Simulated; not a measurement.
# In2Bi4S8Br2, a composed functional: a self-consistent calculation at fixed positions

Program: an electronic-structure code (development build), plane waves with its own PAW datasets. The cell is a known structure type with other elements put in, at an estimated volume. It was generated, and needn't be a real material.

## Input

Lengths are in Å, energies in eV and positions fractional. Keys for the starting density, mixing and convergence are left out.

```yaml
crystal:
  lattice:
    - [0.0, 4.012671, 0.0]
    - [10.159451, -2.006335, 0.0]
    - [-4.656844, 2.006335, -10.283859]
  atoms:
    - { symbol: In, position: [0.8375, 0.1126, 0.4376] }
    - { symbol: In, position: [0.1625, 0.8874, 0.5624] }
    - { symbol: Bi, position: [0.20117, 0.30474, 0.9024] }
    - { symbol: Bi, position: [0.79883, 0.69526, 0.0976] }
    - { symbol: Bi, position: [0.5478, 0.3252, 0.2296] }
    - { symbol: Bi, position: [0.4522, 0.6748, 0.7704] }
    - { symbol: S, position: [0.2851, 0.9169, 0.3467] }
    - { symbol: S, position: [0.7149, 0.0831, 0.6533] }
    - { symbol: S, position: [0.5941, 0.1646, 0.9764] }
    - { symbol: S, position: [0.4059, 0.8354, 0.0236] }
    - { symbol: S, position: [0.1784, 0.5019, 0.1451] }
    - { symbol: S, position: [0.8216, 0.4981, 0.8549] }
    - { symbol: S, position: [0.9592, 0.1366, 0.2182] }
    - { symbol: S, position: [0.0408, 0.8634, 0.7818] }
    - { symbol: Br, position: [0.3964, 0.3278, 0.535] }
    - { symbol: Br, position: [0.6036, 0.6722, 0.465] }
kpoints:
  mp_grid: { grid: [5, 2, 2], shift: [0.5, 0.5, 0.5] }
magnetization:
  spin_polarized: false
scf:
  occupations: { method: gaussian, width: 0.0136 }
  lower_state_search: "off"
hamiltonian:
  pseudopotentials: { kind: paw }
  xc: { exchange: r2scan, correlation: pbe }
basis:
  ecutwfc: 500
```

## Result

- Free energy: -73702.1282 eV per cell, -4606.3830 eV per atom (its zero depends on the PAW datasets)
- Energy extrapolated to zero smearing: -73702.1282 eV per cell
- Valence electrons: 148
- k-points at the start of the run: 10
- Spin: not polarised

Electrons near each atom are the smooth valence density's integral over a sphere (radii in Å: In 1.40, Bi 1.40, S 1.32, Br 1.40). The spheres may overlap, only waves up to 11 Å⁻¹ are summed, and the values aren't ionic charges.

| Atom | Electrons |
|---|---|
| In 1 | 11.26 |
| In 2 | 11.26 |
| Bi 3 | 12.55 |
| Bi 4 | 12.55 |
| Bi 5 | 12.57 |
| Bi 6 | 12.57 |
| S 7 | 5.31 |
| S 8 | 5.31 |
| S 9 | 5.25 |
| S 10 | 5.25 |
| S 11 | 5.29 |
| S 12 | 5.29 |
| S 13 | 5.26 |
| S 14 | 5.26 |
| Br 15 | 6.13 |
| Br 16 | 6.13 |

Long-wave Fourier components of the smooth valence density, as its integral over the cell times exp(-iG·r), in electrons:

| h k l | d, Å | Re | Im |
|---|---|---|---|
| 0 0 1 | 10.284 | 4.97 | 0.00 |
| 0 1 0 | 9.255 | 2.03 | 0.00 |
| 0 1 -1 | 8.958 | -10.4 | 0.00 |
| 0 1 1 | 5.793 | -36.1 | 0.00 |
| 0 1 -2 | 5.576 | -3.51 | 0.00 |
| 0 0 2 | 5.142 | 4.46 | 0.00 |
| 0 2 -1 | 5.075 | -14.0 | 0.00 |
| 0 2 0 | 4.627 | -24.3 | 0.00 |
| 0 2 -2 | 4.479 | -2.71 | 0.00 |
| 1 0 0 | 3.916 | -7.47 | 0.00 |
| 1 -1 1 | 3.916 | -7.46 | 0.00 |
| 0 1 2 | 3.868 | 25.6 | 0.00 |
| 1 0 1 | 3.792 | 11.7 | 0.00 |
| 1 -1 0 | 3.792 | 11.7 | 0.00 |

This state isn't known to be the ground state.
